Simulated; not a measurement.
# GdGePd2, r2SCAN: a self-consistent calculation at fixed positions

Program: an electronic-structure code (development build), plane waves with its own PAW datasets. The cell is a known structure type with other elements put in, at an estimated volume. It was generated, and needn't be a real material.

## Input

Lengths are in Å, energies in eV and positions fractional. Keys for the starting density, mixing and convergence are left out.

```yaml
crystal:
  lattice:
    - [0.0, 3.2555, 3.2555]
    - [3.2555, 0.0, 3.2555]
    - [3.2555, 3.2555, 0.0]
  atoms:
    - { symbol: Gd, position: [0.5, 0.5, 0.5] }
    - { symbol: Ge, position: [0.0, 0.0, 0.0] }
    - { symbol: Pd, position: [0.25, 0.25, 0.25] }
    - { symbol: Pd, position: [0.75, 0.75, 0.75] }
kpoints:
  mp_grid: { grid: [5, 5, 5], shift: [0.0, 0.0, 0.0] }
magnetization:
  spin_polarized: false
scf:
  occupations: { method: fermi_dirac }
  lower_state_search: "off"
hamiltonian:
  pseudopotentials: { kind: paw }
  xc: r2scan
basis:
  ecutwfc: 500
```

## Result

- Free energy: -27614.9082 eV per cell, -6903.7271 eV per atom (its zero depends on the PAW datasets)
- Energy extrapolated to zero smearing: -27614.8211 eV per cell
- Valence electrons: 68
- k-points at the start of the run: 10
- Spin: not polarised

Electrons near each atom are the smooth valence density's integral over a sphere (radii in Å: Gd 1.40, Ge 1.40, Pd 1.40). The spheres may overlap, only waves up to 11 Å⁻¹ are summed, and the values aren't ionic charges.

| Atom | Electrons |
|---|---|
| Gd 1 | 16.09 |
| Ge 2 | 12.83 |
| Pd 3 | 17.44 |
| Pd 4 | 17.44 |

Long-wave Fourier components of the smooth valence density, as the integral over the cell of the density times exp(-iG·r), in electrons:

| h k l | d, Å | Re | Im |
|---|---|---|---|
| 1 1 1 | 3.759 | -1.59 | 0.00 |
| 0 0 1 | 3.759 | -1.59 | 0.00 |
| 0 1 0 | 3.759 | -1.59 | 0.00 |
| 1 0 0 | 3.759 | -1.59 | 0.00 |
| 0 1 1 | 3.256 | -3.49 | 0.00 |
| 1 0 1 | 3.256 | -3.49 | 0.00 |
| 1 1 0 | 3.256 | -3.49 | 0.00 |
| 0 1 -1 | 2.302 | 34.0 | 0.00 |
| 1 0 -1 | 2.302 | 34.0 | 0.00 |
| 1 1 2 | 2.302 | 34.0 | 0.00 |
| 1 2 1 | 2.302 | 34.0 | 0.00 |
| 1 -1 0 | 2.302 | 34.0 | 0.00 |
| 2 1 1 | 2.302 | 34.0 | 0.00 |
| 1 1 -1 | 1.963 | 0.76 | 0.00 |

A later search on this cell and these settings reached a state 74 meV per atom lower, so the state above isn't the ground state. Spin polarisation was switched off, and a magnetic state may lie much lower.
